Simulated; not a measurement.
# TaSb, r2SCAN: a self-consistent calculation at fixed positions

Program: an electronic-structure code (development build), plane waves with its own PAW datasets. The cell is a known structure type with other elements put in, at an estimated volume. It was generated, and needn't be a real material.

## Input

Lengths are in Å, energies in eV and positions fractional. Keys for the starting density, mixing and convergence are left out.

```yaml
crystal:
  lattice:
    - [0.0, 2.977051, 2.977051]
    - [2.977051, 0.0, 2.977051]
    - [2.977051, 2.977051, 0.0]
  atoms:
    - { symbol: Ta, position: [0.0, 0.0, 0.0] }
    - { symbol: Sb, position: [0.5, 0.5, 0.5] }
kpoints:
  mp_grid: { grid: [5, 5, 5], shift: [0.0, 0.0, 0.0] }
magnetization:
  spin_polarized: false
scf:
  occupations: { method: fermi_dirac, width: 0.0551 }
  lower_state_search: "off"
hamiltonian:
  pseudopotentials: { kind: paw }
  xc: r2scan
basis:
  ecutwfc: 500
```

## Result

- Free energy: -16441.7587 eV per cell, -8220.8793 eV per atom (its zero depends on the PAW datasets)
- Energy extrapolated to zero smearing: -16441.7376 eV per cell
- Valence electrons: 28
- k-points at the start of the run: 10
- Spin: not polarised

Electrons near each atom are the smooth valence density's integral over a sphere (radii in Å: Ta 1.40, Sb 1.40). The spheres may overlap, only waves up to 11 Å⁻¹ are summed, and the values aren't ionic charges.

| Atom | Electrons |
|---|---|
| Ta 1 | 10.83 |
| Sb 2 | 13.24 |

Long-wave Fourier components of the smooth valence density, as its integral over the cell times exp(-iG·r), in electrons:

| h k l | d, Å | Re | Im |
|---|---|---|---|
| 0 0 1 | 3.438 | -2.40 | 0.00 |
| 0 1 0 | 3.438 | -2.40 | 0.00 |
| 1 0 0 | 3.438 | -2.40 | 0.00 |
| 1 1 1 | 3.438 | -2.40 | 0.00 |
| 0 1 1 | 2.977 | 15.2 | 0.00 |
| 1 0 1 | 2.977 | 15.2 | 0.00 |
| 1 1 0 | 2.977 | 15.2 | 0.00 |
| 1 2 1 | 2.105 | 10.0 | 0.00 |
| 2 1 1 | 2.105 | 10.0 | 0.00 |
| 0 1 -1 | 2.105 | 10.0 | 0.00 |
| 1 0 -1 | 2.105 | 10.0 | 0.00 |
| 1 1 2 | 2.105 | 10.0 | 0.00 |
| 1 -1 0 | 2.105 | 10.0 | 0.00 |
| 0 1 2 | 1.795 | -2.29 | 0.00 |

This state isn't known to be the ground state.
